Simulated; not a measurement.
# Cu6S4K2, PBE +U: a self-consistent calculation at fixed positions

Program: an electronic-structure code (development build), plane waves with its own PAW datasets. The cell matches entry 7221193 of the Crystallography Open Database, at 0.965 times its volume per atom.

## Input

Lengths are in Å, energies in eV and positions fractional. Keys for the starting density, mixing and convergence are left out.

```yaml
crystal:
  lattice:
    - [7.29878001, 1.94956921, 0.0]
    - [7.29878001, -1.94956921, 0.0]
    - [3.22381476, 0.0, -7.41428185]
  atoms:
    - { symbol: Cu, position: [0.0606, 0.0606, 0.5979] }
    - { symbol: Cu, position: [0.9394, 0.9394, 0.4021] }
    - { symbol: S, position: [0.1953, 0.1953, 0.3153] }
    - { symbol: S, position: [0.8047, 0.8047, 0.6847] }
    - { symbol: Cu, position: [0.6884, 0.6884, 0.5735] }
    - { symbol: Cu, position: [0.3116, 0.3116, 0.4265] }
    - { symbol: K, position: [0.1346, 0.1346, 0.9567] }
    - { symbol: K, position: [0.8654, 0.8654, 0.0433] }
    - { symbol: Cu, position: [0.5964, 0.5964, 0.3564] }
    - { symbol: Cu, position: [0.4036, 0.4036, 0.6436] }
    - { symbol: S, position: [0.5204, 0.5204, 0.7605] }
    - { symbol: S, position: [0.4796, 0.4796, 0.2395] }
kpoints:
  mp_grid: { grid: [5, 5, 3], shift: [0.0, 0.0, 0.5] }
magnetization:
  spin_polarized: true
scf:
  occupations: { method: fermi_dirac }
hamiltonian:
  pseudopotentials: { kind: paw }
  xc: pbe
  hubbard:
    projectors: all-electron-ortho-atomic
    sites: [{ species: Cu, l: d, u_eff: 3.05 }]
basis:
  ecutwfc: 420
```

## Result

- Free energy: -46438.8031 eV per cell, -3869.9003 eV per atom (its zero depends on the PAW datasets)
- Energy extrapolated to zero smearing: -46438.8026 eV per cell
- Valence electrons: 156
- k-points at the start of the run: 24
- Spin: collinear, with every site's spin moment under 0.01 μB

Electrons near each atom are the smooth valence density's integral over a sphere (radii in Å: Cu 1.40, S 1.32, K 1.40). The spheres may overlap, only waves up to 11 Å⁻¹ are summed, and the values aren't ionic charges.

| Atom | Electrons |
|---|---|
| Cu 1 | 18.84 |
| Cu 2 | 18.84 |
| S 3 | 5.46 |
| S 4 | 5.46 |
| Cu 5 | 18.78 |
| Cu 6 | 18.78 |
| K 7 | 7.86 |
| K 8 | 7.86 |
| Cu 9 | 18.75 |
| Cu 10 | 18.75 |
| S 11 | 5.50 |
| S 12 | 5.50 |

Long-wave Fourier components of the smooth valence density, as its integral over the cell times exp(-iG·r), in electrons:

| h k l | d, Å | Re | Im |
|---|---|---|---|
| 0 0 1 | 7.414 | -72.5 | 0.00 |
| 1 1 0 | 6.693 | 13.1 | 0.00 |
| 1 1 1 | 6.396 | -4.10 | 0.00 |
| 1 1 -1 | 4.204 | -3.96 | 0.00 |
| 1 1 2 | 3.986 | -12.7 | 0.00 |
| 0 1 0 | 3.744 | -5.40 | 0.00 |
| 1 0 0 | 3.744 | -5.40 | 0.00 |
| 0 0 2 | 3.707 | 20.4 | 0.00 |
| 2 2 1 | 3.643 | -1.60 | 0.00 |
| 0 1 1 | 3.503 | 12.2 | 0.00 |
| 1 0 1 | 3.503 | 12.2 | 0.00 |
| 2 2 0 | 3.347 | -24.8 | 0.00 |
| 0 1 -1 | 3.201 | 4.48 | 0.00 |
| 1 0 -1 | 3.201 | 4.48 | 0.00 |

This state isn't known to be the ground state.
